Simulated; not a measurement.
# V2Na6, PBE with spin-orbit coupling: a self-consistent calculation at fixed positions

Program: an electronic-structure code (development build), plane waves with its own PAW datasets. The cell is a known structure type with other elements put in, then strained and with its atoms displaced. It was generated, and needn't be a real material.

## Input

Lengths are in Å, energies in eV and positions fractional. Keys for the starting density, mixing and convergence are left out.

```yaml
crystal:
  lattice:
    - [5.046246, -0.014768, 0.068084]
    - [-2.535912, 4.408126, 0.05088]
    - [0.120732, 0.173888, 8.946299]
  atoms:
    - { symbol: V, position: [0.346119, 0.713645, 0.260874], spin: 2, spin_axis: [0.01349, 0.01943, 0.99972] }
    - { symbol: V, position: [0.630081, 0.305944, 0.781933], spin: -2, spin_axis: [0.01349, 0.01943, 0.99972] }
    - { symbol: Na, position: [0.977769, 0.936148, 0.231714] }
    - { symbol: Na, position: [0.982904, 0.945253, 0.7497] }
    - { symbol: Na, position: [0.278897, 0.648295, 0.63847] }
    - { symbol: Na, position: [0.608047, 0.307099, 0.097106] }
    - { symbol: Na, position: [0.464287, 0.687207, 0.002731] }
    - { symbol: Na, position: [0.737205, 0.331188, 0.416843] }
kpoints:
  mp_grid: { grid: [4, 4, 2], shift: [0.0, 0.0, 0.0] }
magnetization:
  noncollinear: true
  spin_orbit: true
scf:
  occupations: { method: fermi_dirac }
hamiltonian:
  pseudopotentials: { kind: paw_fr }
  xc: pbe
basis:
  ecutwfc: 420
```

## Result

- Free energy: -14734.9634 eV per cell, -1841.8704 eV per atom (its zero depends on the PAW datasets)
- Energy extrapolated to zero smearing: -14734.8516 eV per cell
- Valence electrons: 80
- k-points at the start of the run: 32
- Spin: spinor wavefunctions
- Total spin moment of the cell: about (0.0, 0.0, 0.0) μB

Electrons near each atom are the smooth valence density's integral over a sphere (radii in Å: V 1.40, Na 1.40). The spheres may overlap, only waves up to 11 Å⁻¹ are summed, and the values aren't ionic charges. The spin moments are the program's own, under a smooth weight round each atom that overlaps its neighbours', so an atom can show some of a neighbour's spin and they needn't add up to the total.

| Atom | Electrons | Spin moment (x, y, z), μB |
|---|---|---|
| V 1 | 11.92 | 0.05, 0.05, 2.97 |
| V 2 | 11.83 | -0.05, -0.05, -2.93 |
| Na 3 | 8.44 | 0.00, 0.00, 0.12 |
| Na 4 | 8.39 | 0.00, 0.00, -0.11 |
| Na 5 | 8.35 | 0.00, 0.00, -0.05 |
| Na 6 | 8.46 | 0.00, 0.00, 0.01 |
| Na 7 | 8.49 | 0.00, 0.00, 0.09 |
| Na 8 | 8.34 | 0.00, 0.00, 0.03 |

Long-wave Fourier components of the smooth valence density, as its integral over the cell times exp(-iG·r), in electrons:

| h k l | d, Å | Re | Im |
|---|---|---|---|
| 0 0 1 | 8.939 | 5.22 | -2.95 |
| 0 0 2 | 4.469 | -22.2 | -4.59 |
| 0 1 0 | 4.398 | -5.58 | 5.25 |
| 1 -1 0 | 4.389 | -9.52 | -3.73 |
| 1 0 0 | 4.364 | -13.2 | 4.03 |
| 0 1 1 | 4.008 | 8.84 | -0.25 |
| 1 0 1 | 3.989 | -13.8 | 4.29 |
| 1 -1 1 | 3.946 | 13.9 | 2.07 |
| 1 -1 -1 | 3.933 | 2.42 | -3.77 |
| 0 1 -1 | 3.887 | -6.21 | 1.69 |
| 1 0 -1 | 3.857 | -7.41 | 0.77 |
| 0 1 2 | 3.198 | -4.70 | -5.05 |
| 1 0 2 | 3.191 | -21.1 | 5.45 |
| 1 -1 2 | 3.138 | -1.07 | 3.60 |

This state isn't known to be the ground state.
